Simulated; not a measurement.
# TeK2Br6, PBE: a self-consistent calculation at fixed positions

Program: an electronic-structure code (development build), plane waves with its own PAW datasets. The cell is a known structure type with other elements put in, at an estimated volume. It was generated, and needn't be a real material.

## Input

Lengths are in Å, energies in eV and positions fractional. Keys for the starting density, mixing and convergence are left out.

```yaml
crystal:
  lattice:
    - [0.0, 7.397573, 0.0]
    - [7.397573, 0.0, 0.0]
    - [3.698787, 3.698787, -5.23092]
  atoms:
    - { symbol: Te, position: [0.0, 0.0, 0.0] }
    - { symbol: K, position: [0.25, 0.75, 0.5] }
    - { symbol: K, position: [0.75, 0.25, 0.5] }
    - { symbol: Br, position: [0.25, 0.25, 0.5] }
    - { symbol: Br, position: [0.75, 0.75, 0.5] }
    - { symbol: Br, position: [0.251, 0.251, 0.0] }
    - { symbol: Br, position: [0.251, 0.749, 0.0] }
    - { symbol: Br, position: [0.749, 0.749, 0.0] }
    - { symbol: Br, position: [0.749, 0.251, 0.0] }
kpoints:
  mp_grid: { grid: [3, 3, 4], shift: [0.5, 0.5, 0.0] }
magnetization:
  spin_polarized: false
scf:
  occupations: { method: methfessel_paxton, width: 0.074 }
  lower_state_search: "off"
hamiltonian:
  pseudopotentials: { kind: paw }
  xc: pbe
basis:
  ecutwfc: 420
```

## Result

- Free energy: -26763.3591 eV per cell, -2973.7066 eV per atom (its zero depends on the PAW datasets)
- Energy extrapolated to zero smearing: -26763.3591 eV per cell
- Valence electrons: 76
- k-points at the start of the run: 14
- Spin: not polarised

Electrons near each atom are the smooth valence density's integral over a sphere (radii in Å: Te 1.40, K 1.40, Br 1.40). The spheres may overlap, only waves up to 11 Å⁻¹ are summed, and the values aren't ionic charges.

| Atom | Electrons |
|---|---|
| Te 1 | 13.99 |
| K 2 | 7.78 |
| K 3 | 7.78 |
| Br 4 | 6.10 |
| Br 5 | 6.10 |
| Br 6 | 6.09 |
| Br 7 | 6.09 |
| Br 8 | 6.09 |
| Br 9 | 6.09 |

Long-wave Fourier components of the smooth valence density, as its integral over the cell times exp(-iG·r), in electrons:

| h k l | d, Å | Re | Im |
|---|---|---|---|
| 0 1 0 | 6.040 | 13.4 | 0.00 |
| 0 1 1 | 6.040 | 13.4 | 0.00 |
| 1 0 0 | 6.040 | 13.4 | 0.00 |
| 1 0 1 | 6.040 | 13.4 | 0.00 |
| 0 0 1 | 5.231 | 9.25 | 0.00 |
| 1 1 1 | 5.231 | 9.25 | 0.00 |
| 1 -1 0 | 5.231 | 9.25 | 0.00 |
| 1 1 0 | 3.699 | 14.5 | 0.00 |
| 1 1 2 | 3.699 | 14.5 | 0.00 |
| 1 -1 1 | 3.699 | 14.5 | 0.00 |
| 1 -1 -1 | 3.699 | 14.5 | 0.00 |
| 0 2 1 | 3.699 | 14.5 | 0.00 |
| 2 0 1 | 3.699 | 14.5 | 0.00 |
| 0 1 2 | 3.154 | 9.54 | 0.00 |

This state isn't known to be the ground state.
